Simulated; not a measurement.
# Ag3BO3, r2SCAN: a self-consistent calculation at fixed positions

Program: an electronic-structure code (development build), plane waves with its own PAW datasets. The cell is a known structure type with other elements put in, at an estimated volume, with no exact symmetry. It was generated, and needn't be a real material.

## Input

Lengths are in Å, energies in eV and positions fractional. Keys for the starting density, mixing and convergence are left out.

```yaml
crystal:
  lattice:
    - [4.95679397, 2.8383432, 1.137469]
    - [-4.96735539, 2.85855717, 1.13260983]
    - [0.01222534, -5.69358771, 1.12666163]
  atoms:
    - { symbol: Ag, position: [0.491864, 0.504159, 0.993484] }
    - { symbol: Ag, position: [9.4e-05, 0.500992, 0.499994] }
    - { symbol: Ag, position: [0.517142, 0.010796, 0.5171] }
    - { symbol: B, position: [0.007005, 0.009077, 0.006961] }
    - { symbol: O, position: [0.863931, 0.13274, 4.2e-05] }
    - { symbol: O, position: [0.00239, 0.855788, 0.134027] }
    - { symbol: O, position: [0.128966, 0.995494, 0.858078] }
kpoints:
  mp_grid: { grid: [6, 6, 6], shift: [0.5, 0.5, 0.5] }
magnetization:
  spin_polarized: false
scf:
  occupations: { method: methfessel_paxton, width: 0.0915 }
  lower_state_search: "off"
hamiltonian:
  pseudopotentials: { kind: paw }
  xc: r2scan
basis:
  ecutwfc: 500
```

## Result

- Free energy: -24672.9816 eV per cell, -3524.7117 eV per atom (its zero depends on the PAW datasets)
- Energy extrapolated to zero smearing: -24672.9817 eV per cell
- Valence electrons: 78
- k-points at the start of the run: 108
- Spin: not polarised

Electrons near each atom are the smooth valence density's integral over a sphere (radii in Å: Ag 1.40, B 1.15, O 0.95). The spheres may overlap, only waves up to 11 Å⁻¹ are summed, and the values aren't ionic charges.

| Atom | Electrons |
|---|---|
| Ag 1 | 17.98 |
| Ag 2 | 18.01 |
| Ag 3 | 18.02 |
| B 4 | 5.69 |
| O 5 | 5.92 |
| O 6 | 5.85 |
| O 7 | 5.90 |

Long-wave Fourier components of the smooth valence density, as its integral over the cell times exp(-iG·r), in electrons:

| h k l | d, Å | Re | Im |
|---|---|---|---|
| 1 -1 0 | 4.962 | -7.77 | -1.15 |
| 0 1 -1 | 4.948 | -7.76 | -2.47 |
| 1 0 -1 | 4.931 | -7.49 | 2.53 |
| 1 0 0 | 3.159 | -0.82 | 0.74 |
| 0 1 0 | 3.159 | -1.21 | -0.17 |
| 0 0 1 | 3.154 | -1.09 | 2.04 |
| 1 -2 1 | 2.865 | -14.2 | -2.19 |
| 2 -1 -1 | 2.855 | -14.0 | -0.93 |
| 1 1 -2 | 2.847 | -14.1 | -1.06 |
| 1 -1 1 | 2.665 | 38.2 | -0.03 |
| 1 1 -1 | 2.661 | 38.5 | -1.05 |
| 1 -1 -1 | 2.659 | 38.5 | 1.00 |
| 2 -2 0 | 2.481 | 27.9 | -7.62 |
| 0 2 -2 | 2.474 | 28.4 | -9.84 |

This state isn't known to be the ground state.
